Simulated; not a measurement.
# SiCe3In, r2SCAN: a self-consistent calculation at fixed positions

Program: an electronic-structure code (development build), plane waves with its own PAW datasets. The cell is a known structure type with other elements put in, at an estimated volume. It was generated, and needn't be a real material.

## Input

Lengths are in Å, energies in eV and positions fractional. Keys for the starting density, mixing and convergence are left out.

```yaml
crystal:
  lattice:
    - [5.229181, 0.0, 0.0]
    - [0.0, 5.229181, 0.0]
    - [0.0, 0.0, 5.229181]
  atoms:
    - { symbol: Si, position: [0.5, 0.5, 0.5] }
    - { symbol: Ce, position: [0.5, 0.5, 0.0] }
    - { symbol: Ce, position: [0.0, 0.5, 0.5] }
    - { symbol: Ce, position: [0.5, 0.0, 0.5] }
    - { symbol: In, position: [0.0, 0.0, 0.0] }
kpoints:
  mp_grid: { grid: [4, 4, 4], shift: [0.0, 0.0, 0.0] }
magnetization:
  spin_polarized: false
scf:
  occupations: { method: cold, width: 0.0159 }
  lower_state_search: "off"
hamiltonian:
  pseudopotentials: { kind: paw }
  xc: r2scan
basis:
  ecutwfc: 500
```

## Result

- Free energy: -26020.2947 eV per cell, -5204.0589 eV per atom (its zero depends on the PAW datasets)
- Energy extrapolated to zero smearing: -26020.2946 eV per cell
- Valence electrons: 53
- k-points at the start of the run: 10
- Spin: not polarised

Electrons near each atom are the smooth valence density's integral over a sphere (radii in Å: Si 1.40, Ce 1.40, In 1.40). The spheres may overlap, only waves up to 11 Å⁻¹ are summed, and the values aren't ionic charges.

| Atom | Electrons |
|---|---|
| Si 1 | 4.15 |
| Ce 2 | 9.43 |
| Ce 3 | 9.43 |
| Ce 4 | 9.43 |
| In 5 | 11.40 |

Long-wave Fourier components of the smooth valence density, as its integral over the cell times exp(-iG·r), in electrons:

| h k l | d, Å | Re | Im |
|---|---|---|---|
| 0 0 1 | 5.229 | -0.63 | 0.00 |
| 0 1 0 | 5.229 | -0.63 | 0.00 |
| 1 0 0 | 5.229 | -0.63 | 0.00 |
| 0 1 1 | 3.698 | 4.82 | 0.00 |
| 0 1 -1 | 3.698 | 4.82 | 0.00 |
| 1 0 1 | 3.698 | 4.82 | 0.00 |
| 1 0 -1 | 3.698 | 4.82 | 0.00 |
| 1 1 0 | 3.698 | 4.82 | 0.00 |
| 1 -1 0 | 3.698 | 4.82 | 0.00 |
| 1 1 1 | 3.019 | 20.1 | 0.00 |
| 1 1 -1 | 3.019 | 20.1 | 0.00 |
| 1 -1 1 | 3.019 | 20.1 | 0.00 |
| 1 -1 -1 | 3.019 | 20.1 | 0.00 |
| 0 0 2 | 2.615 | 17.5 | 0.00 |

This state isn't known to be the ground state.
